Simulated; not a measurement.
# Br4RhK2, PBE: a self-consistent calculation at fixed positions

Program: an electronic-structure code (development build), plane waves with its own PAW datasets. The cell is a known structure type with other elements put in, then strained and with its atoms displaced. It was generated, and needn't be a real material.

## Input

Lengths are in Å, energies in eV and positions fractional. Keys for the starting density, mixing and convergence are left out.

```yaml
crystal:
  lattice:
    - [7.167576, -0.06827, 0.05179]
    - [-0.06827, 7.044383, 0.026723]
    - [0.03012, 0.015542, 4.210605]
  atoms:
    - { symbol: Br, position: [0.242597, 0.263309, 0.970417] }
    - { symbol: Br, position: [0.746768, 0.208809, 0.001638] }
    - { symbol: Br, position: [0.769806, 0.747422, 0.998255] }
    - { symbol: Br, position: [0.251126, 0.796229, 0.949849] }
    - { symbol: Rh, position: [0.021983, 0.002469, 0.962694] }
    - { symbol: K, position: [0.505953, 0.994222, 0.493206] }
    - { symbol: K, position: [0.987224, 0.48513, 0.530822] }
kpoints:
  mp_grid: { grid: [3, 3, 4], shift: [0.5, 0.0, 0.5] }
magnetization:
  spin_polarized: false
scf:
  occupations: { method: gaussian, width: 0.0111 }
  lower_state_search: "off"
hamiltonian:
  pseudopotentials: { kind: paw }
  xc: pbe
basis:
  ecutwfc: 420
```

## Result

- Free energy: -20617.5003 eV per cell, -2945.3572 eV per atom (its zero depends on the PAW datasets)
- Energy extrapolated to zero smearing: -20617.4990 eV per cell
- Valence electrons: 63
- k-points at the start of the run: 18
- Spin: not polarised

Electrons near each atom are the smooth valence density's integral over a sphere (radii in Å: Br 1.40, Rh 1.40, K 1.40). The spheres may overlap, only waves up to 11 Å⁻¹ are summed, and the values aren't ionic charges.

| Atom | Electrons |
|---|---|
| Br 1 | 6.17 |
| Br 2 | 6.16 |
| Br 3 | 6.12 |
| Br 4 | 6.33 |
| Rh 5 | 16.35 |
| K 6 | 7.87 |
| K 7 | 7.85 |

Long-wave Fourier components of the smooth valence density, as its integral over the cell times exp(-iG·r), in electrons:

| h k l | d, Å | Re | Im |
|---|---|---|---|
| 1 0 0 | 7.166 | 16.2 | -1.21 |
| 0 1 0 | 7.043 | 18.2 | -0.74 |
| 1 -1 0 | 5.072 | 0.40 | -1.43 |
| 1 1 0 | 4.975 | -0.32 | -2.71 |
| 0 0 1 | 4.210 | 17.8 | 6.26 |
| 1 0 1 | 3.653 | 14.6 | 2.16 |
| 0 1 1 | 3.626 | 13.0 | 1.71 |
| 1 0 -1 | 3.607 | 10.1 | -6.23 |
| 0 1 -1 | 3.602 | 13.6 | -1.70 |
| 2 0 0 | 3.583 | 8.17 | -2.36 |
| 0 2 0 | 3.522 | 9.72 | 1.83 |
| 1 -1 1 | 3.247 | 22.3 | -0.49 |
| 1 1 1 | 3.239 | 21.9 | 1.74 |
| 1 -1 -1 | 3.232 | 21.1 | -3.43 |

This state isn't known to be the ground state.
